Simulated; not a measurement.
# CrO2Cu, r2SCAN +U: a self-consistent calculation at fixed positions

Program: an electronic-structure code (development build), plane waves with its own PAW datasets. The cell is a known structure type with other elements put in, then strained and with its atoms displaced. It was generated, and needn't be a real material.

## Input

Lengths are in Å, energies in eV and positions fractional. Keys for the starting density, mixing and convergence are left out.

```yaml
crystal:
  lattice:
    - [2.834133, 0.09722, 0.060513]
    - [-1.332871, 2.517755, -0.018541]
    - [0.068949, -1.682945, 5.931619]
  atoms:
    - { symbol: Cr, position: [0.504994, 0.998638, 0.5076] }
    - { symbol: O, position: [0.123381, 0.237159, 0.335581] }
    - { symbol: O, position: [0.880059, 0.770719, 0.665559] }
    - { symbol: Cu, position: [0.996234, 0.994743, 0.002308] }
kpoints:
  mp_grid: { grid: [7, 7, 3], shift: [0.5, 0.0, 0.5] }
magnetization:
  spin_polarized: true
scf:
  occupations: { method: fermi_dirac }
hamiltonian:
  pseudopotentials: { kind: paw }
  xc: r2scan
  hubbard:
    projectors: all-electron-ortho-atomic
    sites:
      - { species: Cr, l: d, u_eff: 1.05 }
      - { species: Cu, l: d, u_eff: 1.99 }
basis:
  ecutwfc: 500
```

## Result

- Free energy: -11151.6384 eV per cell, -2787.9096 eV per atom (its zero depends on the PAW datasets)
- Energy extrapolated to zero smearing: -11151.6383 eV per cell
- Valence electrons: 45
- k-points at the start of the run: 74
- Spin: collinear
- Total spin moment of the cell: about 3.0 μB

Electrons near each atom are the smooth valence density's integral over a sphere (radii in Å: Cr 1.40, O 0.95, Cu 1.40). The spheres may overlap, only waves up to 11 Å⁻¹ are summed, and the values aren't ionic charges. The spin moments are the program's own, from other spheres that don't overlap.

| Atom | Electrons | Spin moment, μB |
|---|---|---|
| Cr 1 | 14.53 | 2.32 |
| O 2 | 5.81 | 0.01 |
| O 3 | 5.85 | 0.01 |
| Cu 4 | 18.45 | 0.01 |

Long-wave Fourier components of the smooth valence density, as the integral over the cell of the density times exp(-iG·r), in electrons:

| h k l | d, Å | Re | Im |
|---|---|---|---|
| 0 0 1 | 5.935 | -0.47 | 0.34 |
| 0 0 2 | 2.968 | 19.4 | -1.26 |
| 1 0 0 | 2.538 | 10.9 | 0.52 |
| 0 1 -1 | 2.533 | 11.5 | 0.03 |
| 0 1 0 | 2.467 | 22.1 | 0.49 |
| 1 0 -1 | 2.424 | 22.7 | 0.61 |
| 1 -1 0 | 2.377 | 10.7 | 0.27 |
| 1 -1 1 | 2.344 | 21.7 | -0.96 |
| 1 0 1 | 2.252 | 13.1 | -0.38 |
| 0 1 -2 | 2.214 | 13.2 | 1.64 |
| 1 -1 -1 | 2.090 | 12.7 | 0.00 |
| 0 1 1 | 2.087 | -0.97 | 0.66 |
| 1 0 -2 | 2.033 | -1.09 | 0.20 |
| 1 -1 2 | 2.026 | -0.86 | 0.42 |

This state isn't known to be the ground state.
